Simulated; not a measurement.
# ZnWO6Sr2, PBE: a self-consistent calculation at fixed positions

Program: an electronic-structure code (development build), plane waves with its own PAW datasets. The cell is strained, with displaced atoms. It was generated, and needn't be a real material.

## Input

Lengths are in Å, energies in eV and positions fractional. Keys for the starting density, mixing and convergence are left out.

```yaml
crystal:
  lattice:
    - [-0.006423, 4.095645, 3.772724]
    - [3.898355, -0.023071, 3.789371]
    - [3.843527, 4.057464, 0.031757]
  atoms:
    - { symbol: Zn, position: [0.535649, 0.495201, 0.489796] }
    - { symbol: W, position: [0.0022, 0.968298, 0.030086] }
    - { symbol: O, position: [0.702967, 0.269202, 0.300018] }
    - { symbol: O, position: [0.268871, 0.723592, 0.26402] }
    - { symbol: O, position: [0.271024, 0.757503, 0.680666] }
    - { symbol: O, position: [0.727947, 0.241445, 0.737244] }
    - { symbol: O, position: [0.286235, 0.264713, 0.721219] }
    - { symbol: O, position: [0.708935, 0.736992, 0.254976] }
    - { symbol: Sr, position: [0.259236, 0.279413, 0.239415] }
    - { symbol: Sr, position: [0.735819, 0.702606, 0.764243] }
kpoints:
  mp_grid: { grid: [4, 4, 4], shift: [0.5, 0.5, 0.0] }
magnetization:
  spin_polarized: false
scf:
  occupations: { method: fermi_dirac }
  lower_state_search: "off"
hamiltonian:
  pseudopotentials: { kind: paw }
  xc: pbe
basis:
  ecutwfc: 420
```

## Result

- Free energy: -24196.5024 eV per cell, -2419.6502 eV per atom (its zero depends on the PAW datasets)
- Energy extrapolated to zero smearing: -24196.4856 eV per cell
- Valence electrons: 82
- k-points at the start of the run: 32
- Spin: not polarised

Electrons near each atom are the smooth valence density's integral over a sphere (radii in Å: Zn 1.40, W 1.40, O 0.95, Sr 1.40). The spheres may overlap, only waves up to 11 Å⁻¹ are summed, and the values aren't ionic charges.

| Atom | Electrons |
|---|---|
| Zn 1 | 15.23 |
| W 2 | 12.29 |
| O 3 | 5.79 |
| O 4 | 5.67 |
| O 5 | 5.69 |
| O 6 | 5.69 |
| O 7 | 5.67 |
| O 8 | 5.90 |
| Sr 9 | 8.10 |
| Sr 10 | 8.10 |

Long-wave Fourier components of the smooth valence density, as its integral over the cell times exp(-iG·r), in electrons:

| h k l | d, Å | Re | Im |
|---|---|---|---|
| 0 1 0 | 4.542 | -5.21 | 1.33 |
| 1 0 0 | 4.514 | -6.86 | 1.81 |
| 1 1 1 | 4.509 | -2.79 | 0.96 |
| 0 0 1 | 4.458 | -4.97 | -2.66 |
| 1 0 1 | 4.088 | 16.3 | -1.13 |
| 0 1 1 | 3.874 | 17.5 | 2.45 |
| 1 1 0 | 3.765 | 17.1 | 0.13 |
| 1 -1 0 | 2.834 | 14.6 | -4.17 |
| 1 1 2 | 2.790 | 15.7 | -1.87 |
| 2 1 1 | 2.775 | 14.7 | -2.93 |
| 0 1 -1 | 2.764 | 13.1 | 1.28 |
| 1 2 1 | 2.717 | 13.3 | 2.74 |
| 1 0 -1 | 2.683 | 15.2 | -0.49 |
| 1 -1 1 | 2.444 | 2.74 | -0.89 |

This state isn't known to be the ground state.
